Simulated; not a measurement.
# V2Si2Ho2, PBE +U: a self-consistent calculation at fixed positions

Program: an electronic-structure code (development build), plane waves with its own PAW datasets. The cell is a known structure type with other elements put in, at an estimated volume. It was generated, and needn't be a real material.

## Input

Lengths are in Å, energies in eV and positions fractional. Keys for the starting density, mixing and convergence are left out.

```yaml
crystal:
  lattice:
    - [2.04014782, 3.5336372, 0.0]
    - [-2.04014782, 3.5336372, 0.0]
    - [0.0, 0.0, 8.17197058]
  atoms:
    - { symbol: V, position: [0.3333, 0.3334, 0.25], spin: 2.0 }
    - { symbol: V, position: [0.6666, 0.6667, 0.75], spin: 2.0 }
    - { symbol: Si, position: [0.3333, 0.3334, 0.75], spin: 0.0 }
    - { symbol: Si, position: [0.6666, 0.6667, 0.25], spin: 0.0 }
    - { symbol: Ho, position: [0.0, 0.0, 0.0], spin: 4.0 }
    - { symbol: Ho, position: [0.0, 0.0, 0.5], spin: 4.0 }
kpoints:
  mp_grid: { grid: [5, 5, 3], shift: [0.0, 0.0, 0.0] }
magnetization:
  spin_polarized: true
scf:
  occupations: { method: fermi_dirac }
hamiltonian:
  pseudopotentials: { kind: paw }
  xc: pbe
  hubbard:
    projectors: all-electron-ortho-atomic
    sites:
      - { species: Ho, l: f, u: 6.03, j: 0.53 }
      - { species: V, l: d, u: 4.89, j: 0.51 }
basis:
  ecutwfc: 420
```

## Result

- Free energy: -29729.4404 eV per cell, -4954.9067 eV per atom (its zero depends on the PAW datasets)
- Energy extrapolated to zero smearing: -29729.4085 eV per cell
- Valence electrons: 76
- k-points at the start of the run: 18
- Spin: collinear
- Total spin moment of the cell: about 15.3 μB

Electrons near each atom are the smooth valence density's integral over a sphere (radii in Å: V 1.40, Si 1.40, Ho 1.40). The spheres may overlap, only waves up to 11 Å⁻¹ are summed, and the values aren't ionic charges. The spin moments are the program's own, from other spheres that don't overlap.

| Atom | Electrons | Spin moment, μB |
|---|---|---|
| V 1 | 12.42 | 2.44 |
| V 2 | 12.42 | 2.44 |
| Si 3 | 3.73 | -0.07 |
| Si 4 | 3.73 | -0.07 |
| Ho 5 | 18.77 | 4.22 |
| Ho 6 | 18.77 | 4.22 |

Long-wave Fourier components of the smooth valence density, as its integral over the cell times exp(-iG·r), in electrons:

| h k l | d, Å | Re | Im |
|---|---|---|---|
| 0 0 2 | 4.086 | 7.56 | 0.00 |
| 0 1 0 | 3.534 | 18.7 | 0.01 |
| 1 0 0 | 3.534 | 18.7 | -0.01 |
| 1 1 0 | 3.534 | 18.7 | 0.00 |
| 0 1 1 | 3.243 | -12.9 | 0.03 |
| 0 1 -1 | 3.243 | 12.9 | -0.03 |
| 1 0 1 | 3.243 | -12.9 | -0.03 |
| 1 0 -1 | 3.243 | 12.9 | 0.03 |
| 1 1 1 | 3.243 | 12.9 | 0.00 |
| 1 1 -1 | 3.243 | -12.9 | 0.00 |
| 0 1 2 | 2.673 | 32.9 | 0.00 |
| 0 1 -2 | 2.673 | 32.9 | 0.00 |
| 1 0 2 | 2.673 | 32.9 | 0.00 |
| 1 0 -2 | 2.673 | 32.9 | 0.00 |

This state isn't known to be the ground state. An open f shell has many self-consistent states, and a run often ends in a higher one.
